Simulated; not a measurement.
# Ni3Se2, PBE: a self-consistent calculation at fixed positions

Program: an electronic-structure code (development build), plane waves with its own PAW datasets. The cell is a known structure type with other elements put in, at an estimated volume. It was generated, and needn't be a real material.

## Input

Lengths are in Å, energies in eV and positions fractional. Keys for the starting density, mixing and convergence are left out.

```yaml
crystal:
  lattice:
    - [4.20985325, 0.0, 0.0]
    - [-0.0220423, 4.2097914, 0.0]
    - [-0.0220423, -0.02215702, 4.20973953]
  atoms:
    - { symbol: Ni, position: [0.5, 0.25, 0.75] }
    - { symbol: Ni, position: [0.75, 0.5, 0.25] }
    - { symbol: Ni, position: [0.25, 0.75, 0.5] }
    - { symbol: Se, position: [0.25, 0.25, 0.25] }
    - { symbol: Se, position: [0.75, 0.75, 0.75] }
kpoints:
  mp_grid: { grid: [4, 4, 4], shift: [0.0, 0.0, 0.0] }
magnetization:
  spin_polarized: false
scf:
  occupations: { method: fermi_dirac }
  lower_state_search: "off"
hamiltonian:
  pseudopotentials: { kind: paw }
  xc: pbe
basis:
  ecutwfc: 420
```

## Result

- Free energy: -28458.6034 eV per cell, -5691.7207 eV per atom (its zero depends on the PAW datasets)
- Energy extrapolated to zero smearing: -28458.5641 eV per cell
- Valence electrons: 86
- k-points at the start of the run: 13
- Spin: not polarised

Electrons near each atom are the smooth valence density's integral over a sphere (radii in Å: Ni 1.38, Se 1.40). The spheres may overlap, only waves up to 11 Å⁻¹ are summed, and the values aren't ionic charges.

| Atom | Electrons |
|---|---|
| Ni 1 | 18.08 |
| Ni 2 | 18.08 |
| Ni 3 | 18.08 |
| Se 4 | 15.46 |
| Se 5 | 15.46 |

Long-wave Fourier components of the smooth valence density, as its integral over the cell times exp(-iG·r), in electrons:

| h k l | d, Å | Re | Im |
|---|---|---|---|
| 1 0 0 | 4.210 | -15.4 | 0.00 |
| 0 0 1 | 4.210 | -15.4 | 0.00 |
| 0 1 0 | 4.210 | -15.4 | 0.00 |
| 0 1 -1 | 2.985 | 7.99 | -27.1 |
| 1 0 -1 | 2.985 | 7.99 | 27.1 |
| 1 -1 0 | 2.985 | 7.99 | -27.1 |
| 1 0 1 | 2.969 | -7.95 | 0.00 |
| 1 1 0 | 2.969 | -7.95 | 0.00 |
| 0 1 1 | 2.969 | -7.95 | 0.00 |
| 1 1 -1 | 2.435 | 12.1 | 0.00 |
| 1 -1 1 | 2.435 | 12.1 | 0.00 |
| 1 -1 -1 | 2.435 | 12.1 | 0.00 |
| 1 1 1 | 2.418 | -36.2 | 0.00 |
| 2 0 0 | 2.105 | -27.3 | 0.00 |

This state isn't known to be the ground state.
